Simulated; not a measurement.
# Hg2CuHf, r2SCAN +U: a self-consistent calculation at fixed positions

Program: an electronic-structure code (development build), plane waves with its own PAW datasets. The cell is strained, with displaced atoms. It was generated, and needn't be a real material.

## Input

Lengths are in Å, energies in eV and positions fractional. Keys for the starting density, mixing and convergence are left out.

```yaml
crystal:
  lattice:
    - [0.003158, 3.664902, 3.604251]
    - [3.652874, 0.030321, 3.577088]
    - [3.612434, 3.597297, 0.070762]
  atoms:
    - { symbol: Hg, position: [0.038451, 0.035112, 0.928247] }
    - { symbol: Hg, position: [0.757456, 0.799327, 0.70344] }
    - { symbol: Cu, position: [0.497169, 0.505507, 0.515707] }
    - { symbol: Hf, position: [0.349341, 0.197825, 0.198729] }
kpoints:
  mp_grid: { grid: [4, 4, 5], shift: [0.5, 0.5, 0.5] }
magnetization:
  spin_polarized: true
  magnetic_field: 7.23
scf:
  occupations: { method: fermi_dirac, width: 0.0343 }
hamiltonian:
  pseudopotentials: { kind: paw }
  xc: r2scan
  hubbard:
    projectors: all-electron-ortho-atomic
    sites: [{ species: Cu, l: d, u_eff: 5.47 }]
basis:
  ecutwfc: 500
```

## Result

- Free energy: -50017.7417 eV per cell, -12504.4354 eV per atom (its zero depends on the PAW datasets)
- Energy extrapolated to zero smearing: -50017.7352 eV per cell
- Valence electrons: 85
- k-points at the start of the run: 40
- Spin: collinear, with every site's spin moment under 0.01 μB

Electrons near each atom are the smooth valence density's integral over a sphere (radii in Å: Hg 1.40, Cu 1.40, Hf 1.40). The spheres may overlap, only waves up to 11 Å⁻¹ are summed, and the values aren't ionic charges.

| Atom | Electrons |
|---|---|
| Hg 1 | 18.63 |
| Hg 2 | 18.53 |
| Cu 3 | 18.28 |
| Hf 4 | 23.59 |

Eigenvalues of the Hubbard occupation matrices (spin up; spin down):

- Cu 3 3d: 0.98 0.98 0.99 0.99 0.99; 0.98 0.98 0.99 0.99 0.99

Long-wave Fourier components of the smooth valence density, as its integral over the cell times exp(-iG·r), in electrons:

| h k l | d, Å | Re | Im |
|---|---|---|---|
| 1 1 1 | 4.198 | -2.39 | 6.78 |
| 1 0 0 | 4.192 | -12.7 | -5.13 |
| 0 1 0 | 4.150 | 10.0 | -7.42 |
| 0 0 1 | 4.088 | -0.46 | 3.72 |
| 0 1 1 | 3.631 | 0.00 | -10.3 |
| 1 0 1 | 3.615 | -2.48 | 4.00 |
| 1 1 0 | 3.554 | -3.11 | 3.92 |
| 1 -1 0 | 2.575 | 43.7 | -9.28 |
| 2 1 1 | 2.570 | 47.4 | -13.9 |
| 1 2 1 | 2.556 | 48.1 | -3.08 |
| 1 1 2 | 2.548 | 47.5 | 9.29 |
| 1 0 -1 | 2.524 | 40.2 | -21.0 |
| 0 1 -1 | 2.500 | 45.1 | -11.5 |
| 2 0 1 | 2.198 | 9.24 | -0.07 |

This state isn't known to be the ground state.
